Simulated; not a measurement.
# LaCeSn2Au2, r2SCAN: a self-consistent calculation at fixed positions

Program: an electronic-structure code (development build), plane waves with its own PAW datasets. The cell is a crystal's, with a point defect. It was generated, and needn't be a real material.

## Input

Lengths are in Å, energies in eV and positions fractional. Keys for the starting density, mixing and convergence are left out.

```yaml
crystal:
  lattice:
    - [2.314181, 3.952922, 0.028182]
    - [-2.444986, 4.028442, 0.152532]
    - [-0.202979, 0.170309, 7.589611]
  atoms:
    - { symbol: La, position: [0.00635, 0.023701, 0.0256] }
    - { symbol: Ce, position: [0.984872, 0.026111, 0.518155] }
    - { symbol: Sn, position: [0.662345, 0.685221, 0.824076] }
    - { symbol: Sn, position: [0.328756, 0.346331, 0.297245] }
    - { symbol: Au, position: [0.647312, 0.652778, 0.209982] }
    - { symbol: Au, position: [0.313495, 0.347185, 0.739518] }
kpoints:
  mp_grid: { grid: [5, 4, 3], shift: [0.0, 0.5, 0.0] }
magnetization:
  spin_polarized: false
scf:
  occupations: { method: fermi_dirac, width: 0.0175 }
  lower_state_search: standard
hamiltonian:
  pseudopotentials: { kind: paw }
  xc: r2scan
basis:
  ecutwfc: 500
```

## Result

- Free energy: -51262.8551 eV per cell, -8543.8092 eV per atom (its zero depends on the PAW datasets)
- Energy extrapolated to zero smearing: -51262.8480 eV per cell
- Valence electrons: 89
- k-points at the start of the run: 30
- Spin: not polarised

Electrons near each atom are the smooth valence density's integral over a sphere (radii in Å: La 1.40, Ce 1.40, Sn 1.40, Au 1.40). The spheres may overlap, only waves up to 11 Å⁻¹ are summed, and the values aren't ionic charges.

| Atom | Electrons |
|---|---|
| La 1 | 8.32 |
| Ce 2 | 9.29 |
| Sn 3 | 12.48 |
| Sn 4 | 12.51 |
| Au 5 | 18.08 |
| Au 6 | 17.97 |

Long-wave Fourier components of the smooth valence density, as its integral over the cell times exp(-iG·r), in electrons:

| h k l | d, Å | Re | Im |
|---|---|---|---|
| 0 0 1 | 7.576 | 4.19 | -0.59 |
| 0 1 0 | 4.138 | -13.8 | -1.13 |
| 1 0 0 | 4.029 | -11.7 | -1.68 |
| 1 1 0 | 3.986 | -9.99 | -2.34 |
| 0 0 2 | 3.788 | -28.4 | 1.57 |
| 0 1 1 | 3.740 | 4.44 | 11.6 |
| 1 1 1 | 3.593 | -11.5 | -14.5 |
| 1 0 -1 | 3.589 | -10.9 | 6.44 |
| 0 1 -1 | 3.532 | -8.66 | 8.40 |
| 1 0 1 | 3.525 | 4.36 | 11.0 |
| 1 1 -1 | 3.466 | 6.42 | -6.27 |
| 0 1 2 | 2.894 | 26.1 | -2.26 |
| 1 1 2 | 2.808 | 18.6 | -8.02 |
| 1 0 -2 | 2.790 | 21.0 | 7.82 |

This state isn't known to be the ground state.
